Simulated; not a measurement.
# Zr8Mo16, r2SCAN: a self-consistent calculation at fixed positions

Program: an electronic-structure code (development build), plane waves with its own PAW datasets. The cell is a crystal's, with a point defect. It was generated, and needn't be a real material.

## Input

Lengths are in Å, energies in eV and positions fractional. Keys for the starting density, mixing and convergence are left out.

```yaml
crystal:
  lattice:
    - [-3.874024, 0.002475, 3.635559]
    - [3.882842, -7.492559, 3.639428]
    - [3.827547, 7.442214, 3.594032]
  atoms:
    - { symbol: Zr, position: [0.966579, 0.980915, 0.98206] }
    - { symbol: Zr, position: [0.987277, 0.529496, 0.504282] }
    - { symbol: Zr, position: [0.488537, 0.006538, 0.497713] }
    - { symbol: Zr, position: [0.501553, 0.489849, 0.989328] }
    - { symbol: Zr, position: [0.005055, 0.146899, 0.372881] }
    - { symbol: Zr, position: [0.982277, 0.648104, 0.872933] }
    - { symbol: Zr, position: [0.522113, 0.143664, 0.866963] }
    - { symbol: Mo, position: [0.473755, 0.625145, 0.36809] }
    - { symbol: Mo, position: [0.000983, 0.324025, 0.948967] }
    - { symbol: Mo, position: [0.936219, 0.806941, 0.421744] }
    - { symbol: Mo, position: [0.496088, 0.319416, 0.439919] }
    - { symbol: Mo, position: [0.504736, 0.825377, 0.933082] }
    - { symbol: Mo, position: [0.235452, 0.303089, 0.184346] }
    - { symbol: Mo, position: [0.276573, 0.809341, 0.674173] }
    - { symbol: Zr, position: [0.7432, 0.305577, 0.670784] }
    - { symbol: Mo, position: [0.772727, 0.80789, 0.168258] }
    - { symbol: Mo, position: [0.218577, 0.333566, 0.678995] }
    - { symbol: Mo, position: [0.258523, 0.815944, 0.202988] }
    - { symbol: Mo, position: [0.757497, 0.306498, 0.173089] }
    - { symbol: Mo, position: [0.748379, 0.798004, 0.675582] }
    - { symbol: Mo, position: [0.985046, 0.064079, 0.696207] }
    - { symbol: Mo, position: [0.979202, 0.582474, 0.190643] }
    - { symbol: Mo, position: [0.485922, 0.064669, 0.165641] }
    - { symbol: Mo, position: [0.504983, 0.558681, 0.681664] }
kpoints:
  mp_grid: { grid: [4, 2, 2], shift: [0.0, 0.0, 0.5] }
magnetization:
  spin_polarized: false
scf:
  occupations: { method: methfessel_paxton, width: 0.012 }
  lower_state_search: "off"
hamiltonian:
  pseudopotentials: { kind: paw }
  xc: r2scan
basis:
  ecutwfc: 500
```

## Result

- Free energy: -113036.9713 eV per cell, -4709.8738 eV per atom (its zero depends on the PAW datasets)
- Energy extrapolated to zero smearing: -113036.9712 eV per cell
- Valence electrons: 320
- k-points at the start of the run: 8
- Spin: not polarised

Electrons near each atom are the smooth valence density's integral over a sphere (radii in Å: Zr 1.40, Mo 1.40). The spheres may overlap, only waves up to 11 Å⁻¹ are summed, and the values aren't ionic charges.

| Atom | Electrons |
|---|---|
| Zr 1 | 10.17 |
| Zr 2 | 10.11 |
| Zr 3 | 10.05 |
| Zr 4 | 10.03 |
| Zr 5 | 10.06 |
| Zr 6 | 10.14 |
| Zr 7 | 10.13 |
| Mo 8 | 12.40 |
| Mo 9 | 13.04 |
| Mo 10 | 13.09 |
| Mo 11 | 13.04 |
| Mo 12 | 13.06 |
| Mo 13 | 13.00 |
| Mo 14 | 12.93 |
| Zr 15 | 10.79 |
| Mo 16 | 13.16 |
| Mo 17 | 13.03 |
| Mo 18 | 12.92 |
| Mo 19 | 13.01 |
| Mo 20 | 13.16 |
| Mo 21 | 12.85 |
| Mo 22 | 13.11 |
| Mo 23 | 12.96 |
| Mo 24 | 13.12 |

Long-wave Fourier components of the smooth valence density, as the integral over the cell of the density times exp(-iG·r), in electrons:

| h k l | d, Å | Re | Im |
|---|---|---|---|
| 0 1 0 | 8.656 | -3.15 | 6.57 |
| 0 0 1 | 8.579 | -0.52 | -2.74 |
| 0 1 -1 | 7.467 | 5.63 | -4.64 |
| 1 0 0 | 5.302 | -0.65 | 6.95 |
| 0 1 1 | 5.275 | 5.45 | -2.97 |
| 1 -1 0 | 4.631 | 5.40 | 2.46 |
| 1 0 -1 | 4.618 | 5.55 | 6.43 |
| 0 2 -1 | 4.519 | 2.82 | 0.17 |
| 0 1 -2 | 4.486 | 2.07 | -4.63 |
| 1 1 0 | 4.419 | -6.38 | 3.02 |
| 1 0 1 | 4.410 | 1.62 | 2.01 |
| 0 2 0 | 4.328 | -32.2 | 20.5 |
| 1 -1 1 | 4.324 | -29.8 | 18.4 |
| 1 1 -1 | 4.322 | -20.5 | -19.9 |

This state isn't known to be the ground state.
